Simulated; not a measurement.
# Bi2, a composed functional: a self-consistent calculation at fixed positions

Program: an electronic-structure code (development build), plane waves with its own PAW datasets. The system is an isolated atom, molecule or cluster in a periodic box.

## Input

Lengths are in Å, energies in eV and positions fractional. Keys for the starting density, mixing and convergence are left out.

```yaml
crystal:
  lattice:
    - [11.330971, 0.0, 0.0]
    - [0.0, 8.871569, 0.0]
    - [0.0, 0.0, 14.126189]
  atoms:
    - { symbol: Bi, position: [0.849132, 0.677165, 0.378991] }
    - { symbol: Bi, position: [0.910422, 0.666091, 0.102253] }
kpoints:
  mp_grid: { grid: [1, 1, 1], shift: [0.0, 0.0, 0.0] }
magnetization:
  spin_polarized: false
scf:
  occupations: { method: fermi_dirac, width: 0.011 }
  lower_state_search: "off"
hamiltonian:
  pseudopotentials: { kind: paw }
  xc: { exchange: { rpw86: 0.22, rpbe: 0.78 }, correlation: vwn5 }
basis:
  ecutwfc: 420
```

## Result

- Free energy: -25050.2598 eV per cell, -12525.1299 eV per atom (its zero depends on the PAW datasets)
- Energy extrapolated to zero smearing: -25050.2598 eV per cell
- Valence electrons: 30
- k-points at the start of the run: 1
- Spin: not polarised

Electrons near each atom are the smooth valence density's integral over a sphere (radii in Å: Bi 1.40). The spheres may overlap, only waves up to 11 Å⁻¹ are summed, and the values aren't ionic charges.

| Atom | Electrons |
|---|---|
| Bi 1 | 12.61 |
| Bi 2 | 12.61 |

Long-wave Fourier components of the smooth valence density, as its integral over the cell times exp(-iG·r), in electrons:

| h k l | d, Å | Re | Im |
|---|---|---|---|
| 0 0 1 | 14.126 | 1.11 | -18.7 |
| 1 0 0 | 11.331 | 20.2 | 19.1 |
| 0 1 0 | 8.872 | -12.9 | 24.1 |
| 1 0 1 | 8.839 | 15.5 | -14.7 |
| 1 0 -1 | 8.839 | -8.63 | 10.3 |
| 0 1 1 | 7.513 | 14.0 | 8.61 |
| 0 1 -1 | 7.513 | -16.2 | -7.49 |
| 0 0 2 | 7.063 | 4.09 | 0.48 |
| 1 1 0 | 6.985 | -24.3 | 8.14 |
| 1 -1 0 | 6.985 | 6.58 | -24.4 |
| 1 1 1 | 6.261 | 4.97 | 18.4 |
| 1 1 -1 | 6.261 | -4.87 | -12.1 |
| 1 -1 1 | 6.261 | -19.1 | -6.38 |
| 1 -1 -1 | 6.261 | 11.3 | 2.34 |

This state isn't known to be the ground state.
